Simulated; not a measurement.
# CuCl3Cs, r2SCAN +U: a self-consistent calculation at fixed positions

Program: an electronic-structure code (development build), plane waves with its own PAW datasets. The cell is a known structure type with other elements put in, at an estimated volume. It was generated, and needn't be a real material.

## Input

Lengths are in Å, energies in eV and positions fractional. Keys for the starting density, mixing and convergence are left out.

```yaml
crystal:
  lattice:
    - [4.8950223, 0.0, 0.0]
    - [0.0, 4.8950223, 0.0]
    - [0.0, 0.0, 4.8950223]
  atoms:
    - { symbol: Cu, position: [0.0, 0.0, 0.0], spin: 1.0 }
    - { symbol: Cl, position: [0.5, 0.0, 0.0] }
    - { symbol: Cl, position: [0.0, 0.5, 0.0] }
    - { symbol: Cl, position: [0.0, 0.0, 0.5] }
    - { symbol: Cs, position: [0.5, 0.5, 0.5] }
kpoints:
  mp_grid: { grid: [4, 4, 4], shift: [0.0, 0.0, 0.0] }
magnetization:
  spin_polarized: true
scf:
  occupations: { method: fermi_dirac }
hamiltonian:
  pseudopotentials: { kind: paw }
  xc: r2scan
  hubbard:
    projectors: all-electron-ortho-atomic
    sites: [{ species: Cu, l: d, u_eff: 3.8 }]
basis:
  ecutwfc: 500
```

## Result

- Free energy: -15573.7303 eV per cell, -3114.7461 eV per atom (its zero depends on the PAW datasets)
- Energy extrapolated to zero smearing: -15573.6989 eV per cell
- Valence electrons: 49
- k-points at the start of the run: 10
- Spin: collinear
- Total spin moment of the cell: about 0.6 μB

Electrons near each atom are the smooth valence density's integral over a sphere (radii in Å: Cu 1.40, Cl 1.28, Cs 1.40). The spheres may overlap, only waves up to 11 Å⁻¹ are summed, and the values aren't ionic charges. The spin moments are the program's own, from other spheres that don't overlap.

| Atom | Electrons | Spin moment, μB |
|---|---|---|
| Cu 1 | 18.28 | 0.30 |
| Cl 2 | 6.23 | 0.09 |
| Cl 3 | 6.23 | 0.09 |
| Cl 4 | 6.23 | 0.09 |
| Cs 5 | 6.70 | 0.00 |

Eigenvalues of the Hubbard occupation matrices (spin up; spin down):

- Cu 1 3d: 0.97 0.97 1.00 1.00 1.00; 0.83 0.83 1.00 1.00 1.00

Long-wave Fourier components of the smooth valence density, as the integral over the cell of the density times exp(-iG·r), in electrons:

| h k l | d, Å | Re | Im |
|---|---|---|---|
| 0 0 1 | 4.895 | 16.5 | 0.00 |
| 0 1 0 | 4.895 | 16.5 | 0.00 |
| 1 0 0 | 4.895 | 16.5 | 0.00 |
| 0 1 1 | 3.461 | 14.9 | 0.00 |
| 0 1 -1 | 3.461 | 14.9 | 0.00 |
| 1 0 1 | 3.461 | 14.9 | 0.00 |
| 1 0 -1 | 3.461 | 14.9 | 0.00 |
| 1 1 0 | 3.461 | 14.9 | 0.00 |
| 1 -1 0 | 3.461 | 14.9 | 0.00 |
| 1 1 1 | 2.826 | 1.89 | 0.00 |
| 1 1 -1 | 2.826 | 1.89 | 0.00 |
| 1 -1 1 | 2.826 | 1.89 | 0.00 |
| 1 -1 -1 | 2.826 | 1.89 | 0.00 |
| 0 0 2 | 2.447 | 22.1 | 0.00 |

This state isn't known to be the ground state.
